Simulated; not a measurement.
# Li2GeTeO6, PBE with spin-orbit coupling: a self-consistent calculation at fixed positions

Program: an electronic-structure code (development build), plane waves with its own PAW datasets. The cell matches entry 7710433 of the Crystallography Open Database, at 0.992 times its volume per atom.

## Input

Lengths are in Å, energies in eV and positions fractional. Keys for the starting density, mixing and convergence are left out.

```yaml
crystal:
  lattice:
    - [2.491488, 4.315382, 0.0]
    - [-2.491488, 4.315382, 0.0]
    - [0.0, -2.876921, 4.765874]
  atoms:
    - { symbol: Li, position: [0.30167, 0.30167, 0.90501] }
    - { symbol: Li, position: [0.03233, 0.03233, 0.09699] }
    - { symbol: Ge, position: [0.50701, 0.50701, 0.52103] }
    - { symbol: Te, position: [0.82695, 0.82695, 0.48085] }
    - { symbol: O, position: [0.873, 0.617, 0.725] }
    - { symbol: O, position: [0.235, 0.873, 0.725] }
    - { symbol: O, position: [0.617, 0.235, 0.725] }
    - { symbol: O, position: [0.103, 0.455, 0.275] }
    - { symbol: O, position: [0.717, 0.103, 0.275] }
    - { symbol: O, position: [0.455, 0.717, 0.275] }
kpoints:
  mp_grid: { grid: [4, 4, 4], shift: [0.0, 0.0, 0.0] }
magnetization:
  noncollinear: true
  spin_orbit: true
scf:
  occupations: { method: methfessel_paxton, width: 0.0104 }
hamiltonian:
  pseudopotentials: { kind: paw_fr }
  xc: pbe
basis:
  ecutwfc: 420
```

## Result

- Free energy: -15092.3624 eV per cell, -1509.2362 eV per atom (its zero depends on the PAW datasets)
- Energy extrapolated to zero smearing: -15092.3624 eV per cell
- Valence electrons: 72
- k-points at the start of the run: 64 (the crystal's symmetry wasn't imposed)
- Spin: spinor wavefunctions, with every site's spin moment under 0.01 μB

Electrons near each atom are the smooth valence density's integral over a sphere (radii in Å: Li 1.40, Ge 1.40, Te 1.40, O 0.95). The spheres may overlap, only waves up to 11 Å⁻¹ are summed, and the values aren't ionic charges.

| Atom | Electrons |
|---|---|
| Li 1 | 3.11 |
| Li 2 | 3.16 |
| Ge 3 | 14.53 |
| Te 4 | 15.49 |
| O 5 | 5.80 |
| O 6 | 5.80 |
| O 7 | 5.80 |
| O 8 | 5.80 |
| O 9 | 5.80 |
| O 10 | 5.80 |

Long-wave Fourier components of the smooth valence density, as its integral over the cell times exp(-iG·r), in electrons:

| h k l | d, Å | Re | Im |
|---|---|---|---|
| 0 0 1 | 4.766 | -24.8 | 0.05 |
| 0 1 0 | 4.131 | -5.88 | 10.5 |
| 1 0 0 | 4.131 | -5.88 | 10.5 |
| 1 1 -1 | 4.131 | -5.88 | -10.5 |
| 0 1 -1 | 3.694 | 6.35 | -10.7 |
| 1 0 -1 | 3.694 | 6.35 | -10.7 |
| 1 1 0 | 3.694 | 6.35 | 10.7 |
| 0 1 1 | 2.753 | 6.57 | -11.1 |
| 1 0 1 | 2.753 | 6.57 | -11.1 |
| 1 1 -2 | 2.753 | 6.57 | 11.1 |
| 1 -1 0 | 2.491 | 8.45 | 0.08 |
| 1 2 -1 | 2.491 | 8.45 | 0.08 |
| 2 1 -1 | 2.491 | 8.45 | -0.08 |
| 0 1 -2 | 2.384 | -3.22 | 3.85 |

This state isn't known to be the ground state.
